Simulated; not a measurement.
# Pd6C4, r2SCAN with spin-orbit coupling: a self-consistent calculation at fixed positions

Program: an electronic-structure code (development build), plane waves with its own PAW datasets. The cell is a known structure type with other elements put in, at an estimated volume. It was generated, and needn't be a real material.

## Input

Lengths are in Å, energies in eV and positions fractional. Keys for the starting density, mixing and convergence are left out.

```yaml
crystal:
  lattice:
    - [4.872954, 0.0, 0.0]
    - [0.0, 4.872954, 0.0]
    - [0.0, 0.0, 4.872954]
  atoms:
    - { symbol: Pd, position: [0.0, 0.5, 0.5] }
    - { symbol: Pd, position: [0.0, 0.5, 0.0] }
    - { symbol: Pd, position: [0.5, 0.0, 0.5] }
    - { symbol: Pd, position: [0.0, 0.0, 0.5] }
    - { symbol: Pd, position: [0.5, 0.0, 0.0] }
    - { symbol: Pd, position: [0.5, 0.5, 0.0] }
    - { symbol: C, position: [0.25, 0.25, 0.25] }
    - { symbol: C, position: [0.25, 0.75, 0.75] }
    - { symbol: C, position: [0.75, 0.75, 0.25] }
    - { symbol: C, position: [0.75, 0.25, 0.75] }
kpoints:
  mp_grid: { grid: [4, 4, 4], shift: [0.5, 0.5, 0.5] }
magnetization:
  noncollinear: true
  spin_orbit: true
scf:
  occupations: { method: fermi_dirac }
hamiltonian:
  pseudopotentials: { kind: paw_fr }
  xc: r2scan
basis:
  ecutwfc: 500
```

## Result

- Free energy: -42864.0619 eV per cell, -4286.4062 eV per atom (its zero depends on the PAW datasets)
- Energy extrapolated to zero smearing: -42863.9238 eV per cell
- Valence electrons: 124
- k-points at the start of the run: 4
- Spin: spinor wavefunctions, with every site's spin moment under 0.01 μB

Electrons near each atom are the smooth valence density's integral over a sphere (radii in Å: Pd 1.40, C 1.06). The spheres may overlap, only waves up to 11 Å⁻¹ are summed, and the values aren't ionic charges.

| Atom | Electrons |
|---|---|
| Pd 1 | 18.10 |
| Pd 2 | 18.10 |
| Pd 3 | 18.10 |
| Pd 4 | 18.10 |
| Pd 5 | 18.10 |
| Pd 6 | 18.10 |
| C 7 | 3.86 |
| C 8 | 3.86 |
| C 9 | 3.86 |
| C 10 | 3.86 |

Long-wave Fourier components of the smooth valence density, as its integral over the cell times exp(-iG·r), in electrons:

| h k l | d, Å | Re | Im |
|---|---|---|---|
| 0 1 1 | 3.446 | -25.5 | 0.00 |
| 0 1 -1 | 3.446 | -25.5 | 0.00 |
| 1 0 1 | 3.446 | -25.5 | 0.00 |
| 1 0 -1 | 3.446 | -25.5 | 0.00 |
| 1 1 0 | 3.446 | -25.5 | 0.00 |
| 1 -1 0 | 3.446 | -25.5 | 0.00 |
| 1 1 1 | 2.813 | 0.00 | 8.51 |
| 1 1 -1 | 2.813 | 0.00 | -8.51 |
| 1 -1 1 | 2.813 | 0.00 | -8.51 |
| 1 -1 -1 | 2.813 | 0.00 | 8.51 |
| 0 0 2 | 2.437 | 50.5 | 0.00 |
| 0 2 0 | 2.437 | 50.5 | 0.00 |
| 2 0 0 | 2.437 | 50.5 | 0.00 |
| 1 1 2 | 1.989 | -14.7 | 0.00 |

This state isn't known to be the ground state.
